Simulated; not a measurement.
# Ni3Os, PBE: a self-consistent calculation at fixed positions

Program: an electronic-structure code (development build), plane waves with its own PAW datasets. The cell is a known structure type with other elements put in, then strained and with its atoms displaced. It was generated, and needn't be a real material.

## Input

Lengths are in Å, energies in eV and positions fractional. Keys for the starting density, mixing and convergence are left out.

```yaml
crystal:
  lattice:
    - [3.427248, 0.044718, 0.009273]
    - [0.044718, 3.775584, 0.025145]
    - [0.009273, 0.025145, 3.517367]
  atoms:
    - { symbol: Ni, position: [0.993533, 0.507402, 0.519933] }
    - { symbol: Ni, position: [0.485527, 0.015437, 0.495369] }
    - { symbol: Ni, position: [0.485221, 0.53026, 0.99694] }
    - { symbol: Os, position: [0.985401, 0.016338, 0.995194] }
kpoints:
  mp_grid: { grid: [5, 5, 5], shift: [0.0, 0.0, 0.5] }
magnetization:
  spin_polarized: false
scf:
  occupations: { method: fermi_dirac }
  lower_state_search: "off"
hamiltonian:
  pseudopotentials: { kind: paw }
  xc: pbe
basis:
  ecutwfc: 420
```

## Result

- Free energy: -28902.7578 eV per cell, -7225.6895 eV per atom (its zero depends on the PAW datasets)
- Energy extrapolated to zero smearing: -28902.6397 eV per cell
- Valence electrons: 70
- k-points at the start of the run: 63
- Spin: not polarised

Electrons near each atom are the smooth valence density's integral over a sphere (radii in Å: Ni 1.38, Os 1.40). The spheres may overlap, only waves up to 11 Å⁻¹ are summed, and the values aren't ionic charges.

| Atom | Electrons |
|---|---|
| Ni 1 | 18.13 |
| Ni 2 | 18.30 |
| Ni 3 | 18.17 |
| Os 4 | 15.16 |

Long-wave Fourier components of the smooth valence density, as its integral over the cell times exp(-iG·r), in electrons:

| h k l | d, Å | Re | Im |
|---|---|---|---|
| 0 1 0 | 3.774 | -3.77 | 0.94 |
| 0 0 1 | 3.517 | -3.99 | 2.00 |
| 1 0 0 | 3.426 | -4.10 | -1.12 |
| 0 1 1 | 2.591 | -4.93 | 0.29 |
| 1 1 0 | 2.569 | -5.01 | -1.16 |
| 0 1 -1 | 2.556 | -4.70 | 4.16 |
| 1 -1 0 | 2.506 | -5.38 | 1.48 |
| 1 0 1 | 2.461 | -5.06 | 2.00 |
| 1 0 -1 | 2.448 | -4.89 | -1.72 |
| 1 1 1 | 2.088 | 37.7 | -1.90 |
| 1 1 -1 | 2.062 | 37.3 | -0.56 |
| 1 -1 -1 | 2.046 | 36.3 | 7.56 |
| 1 -1 1 | 2.036 | 36.1 | 6.19 |
| 0 2 0 | 1.887 | 33.3 | -7.44 |

This state isn't known to be the ground state.
